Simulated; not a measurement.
# Te2Br2Bi2Rh5ZnSe, a composed functional: a self-consistent calculation at fixed positions

Program: an electronic-structure code (development build), plane waves with its own PAW datasets. The cell is a stack of two films. It was generated, and needn't be a real material.

## Input

Lengths are in Å, energies in eV and positions fractional. Keys for the starting density, mixing and convergence are left out.

```yaml
crystal:
  lattice:
    - [7.334112, -0.047584, -0.002549]
    - [-0.590591, 3.93899, -0.018097]
    - [-0.003993, -0.052953, 11.38181]
  atoms:
    - { symbol: Te, position: [0.863976, 0.519106, 0.128252] }
    - { symbol: Te, position: [0.081685, 0.134871, 0.449658] }
    - { symbol: Br, position: [0.182698, 0.157048, 0.158513] }
    - { symbol: Br, position: [0.388053, 0.764372, 0.456846] }
    - { symbol: Bi, position: [0.466821, 0.846361, 0.179828] }
    - { symbol: Bi, position: [0.686939, 0.442023, 0.478453] }
    - { symbol: Rh, position: [0.459213, 0.459335, 0.722833], spin: 0.32 }
    - { symbol: Rh, position: [0.481918, 0.95544, 0.876642], spin: 0.32 }
    - { symbol: Rh, position: [0.00821, 0.401241, 0.737034], spin: -0.32 }
    - { symbol: Rh, position: [0.030529, 0.951403, 0.878623], spin: -0.32 }
    - { symbol: Rh, position: [0.692229, 0.442249, 0.880804], spin: 0.32 }
    - { symbol: Zn, position: [0.687143, 0.953593, 0.723566] }
    - { symbol: Se, position: [0.271136, 0.476202, 0.891537] }
kpoints:
  mp_grid: { grid: [3, 5, 2], shift: [0.0, 0.0, 0.5] }
magnetization:
  spin_polarized: true
scf:
  occupations: { method: fermi_dirac }
  lower_state_search: "off"
hamiltonian:
  pseudopotentials: { kind: paw }
  xc: { exchange: rpw86, correlation: pbe }
basis:
  ecutwfc: 420
```

## Result

- Free energy: -85741.4122 eV per cell, -6595.4932 eV per atom (its zero depends on the PAW datasets)
- Valence electrons: 189
- Spin: collinear
- Total spin moment of the cell: about -1.1 μB

Electrons near each atom are the smooth valence density's integral over a sphere (radii in Å: Te 1.40, Br 1.40, Bi 1.40, Rh 1.40, Zn 1.40, Se 1.40). The spheres may overlap, only waves up to 11 Å⁻¹ are summed, and the values aren't ionic charges. The spin moments are the program's own, from other spheres that don't overlap.

| Atom | Electrons | Spin moment, μB |
|---|---|---|
| Te 1 | 13.93 | 0.00 |
| Te 2 | 13.94 | -0.01 |
| Br 3 | 6.11 | 0.00 |
| Br 4 | 6.08 | 0.00 |
| Bi 5 | 12.67 | 0.00 |
| Bi 6 | 12.67 | 0.00 |
| Rh 7 | 16.34 | 0.00 |
| Rh 8 | 16.63 | -0.01 |
| Rh 9 | 16.04 | -0.40 |
| Rh 10 | 16.08 | -0.43 |
| Rh 11 | 16.31 | -0.08 |
| Zn 12 | 11.57 | 0.00 |
| Se 13 | 15.39 | 0.00 |

Long-wave Fourier components of the smooth valence density, as its integral over the cell times exp(-iG·r), in electrons:

| h k l | d, Å | Re | Im |
|---|---|---|---|
| 0 0 1 | 11.381 | 26.9 | 49.9 |
| 1 0 0 | 7.246 | -9.46 | 4.66 |
| 1 0 -1 | 6.118 | -0.31 | 4.92 |
| 1 0 1 | 6.107 | -7.11 | -11.1 |
| 0 0 2 | 5.691 | -17.0 | 33.5 |
| 1 0 -2 | 4.480 | -2.56 | -0.31 |
| 1 0 2 | 4.471 | 21.4 | -3.17 |
| 0 1 0 | 3.935 | -18.1 | -8.85 |
| 0 0 3 | 3.794 | -56.4 | -13.6 |
| 0 1 -1 | 3.730 | -12.0 | 23.2 |
| 0 1 1 | 3.708 | 8.17 | -0.79 |
| 1 -1 0 | 3.707 | 2.52 | 6.05 |
| 2 0 0 | 3.623 | 23.0 | -9.18 |
| 1 -1 1 | 3.533 | -25.2 | 2.23 |

This state isn't known to be the ground state.
